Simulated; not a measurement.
# Nb2Br10, r2SCAN: a self-consistent calculation at fixed positions

Program: an electronic-structure code (development build), plane waves with its own PAW datasets. The cell is disordered. It was generated, and needn't be a real material.

## Input

Lengths are in Å, energies in eV and positions fractional. Keys for the starting density, mixing and convergence are left out.

```yaml
crystal:
  lattice:
    - [8.719191, -0.947277, 1.572278]
    - [1.306182, 5.677516, -0.140994]
    - [-0.952072, 0.899741, 7.402695]
  atoms:
    - { symbol: Nb, position: [0.101586, 0.06485, 0.084978] }
    - { symbol: Nb, position: [0.728151, 0.394206, 0.409535] }
    - { symbol: Br, position: [0.397947, 0.298093, 0.239134] }
    - { symbol: Br, position: [0.900575, 0.442534, 0.798832] }
    - { symbol: Br, position: [0.242642, 0.554994, 0.907596] }
    - { symbol: Br, position: [0.296397, 0.775843, 0.526921] }
    - { symbol: Br, position: [0.947499, 0.884956, 0.554022] }
    - { symbol: Br, position: [0.789, 0.796735, 0.071783] }
    - { symbol: Br, position: [0.45288, 0.794755, 0.151737] }
    - { symbol: Br, position: [0.419103, 0.216855, 0.650474] }
    - { symbol: Br, position: [0.566124, 0.651035, 0.777276] }
    - { symbol: Br, position: [0.107003, 0.350168, 0.468713] }
kpoints:
  mp_grid: { grid: [2, 3, 3], shift: [0.5, 0.5, 0.0] }
magnetization:
  spin_polarized: false
scf:
  occupations: { method: gaussian, width: 0.0781 }
  lower_state_search: "off"
hamiltonian:
  pseudopotentials: { kind: paw }
  xc: r2scan
basis:
  ecutwfc: 500
```

## Result

- Free energy: -37045.0795 eV per cell, -3087.0900 eV per atom (its zero depends on the PAW datasets)
- Energy extrapolated to zero smearing: -37045.0402 eV per cell
- Valence electrons: 96
- k-points at the start of the run: 9
- Spin: not polarised

Electrons near each atom are the smooth valence density's integral over a sphere (radii in Å: Nb 1.40, Br 1.40). The spheres may overlap, only waves up to 11 Å⁻¹ are summed, and the values aren't ionic charges.

| Atom | Electrons |
|---|---|
| Nb 1 | 10.59 |
| Nb 2 | 10.58 |
| Br 3 | 5.92 |
| Br 4 | 5.89 |
| Br 5 | 5.91 |
| Br 6 | 5.87 |
| Br 7 | 5.90 |
| Br 8 | 5.92 |
| Br 9 | 5.90 |
| Br 10 | 5.89 |
| Br 11 | 5.88 |
| Br 12 | 5.90 |

Long-wave Fourier components of the smooth valence density, as the integral over the cell of the density times exp(-iG·r), in electrons:

| h k l | d, Å | Re | Im |
|---|---|---|---|
| 1 0 0 | 8.851 | 1.42 | -5.93 |
| 0 0 1 | 7.499 | -3.73 | -3.40 |
| 1 0 1 | 5.808 | 1.59 | -4.21 |
| 0 1 0 | 5.780 | -7.68 | -1.45 |
| 1 0 -1 | 5.638 | 2.44 | -5.63 |
| 1 1 0 | 5.102 | 4.32 | -12.3 |
| 0 1 1 | 4.719 | 2.06 | 1.02 |
| 1 -1 0 | 4.614 | 9.30 | -3.99 |
| 0 1 -1 | 4.449 | 13.0 | 15.5 |
| 2 0 0 | 4.425 | -1.60 | 3.63 |
| 1 1 1 | 4.365 | -8.75 | -5.74 |
| 1 1 -1 | 4.086 | -0.59 | 0.94 |
| 1 -1 -1 | 3.988 | 13.8 | 13.9 |
| 1 -1 1 | 3.874 | 7.55 | 3.94 |

This state isn't known to be the ground state.
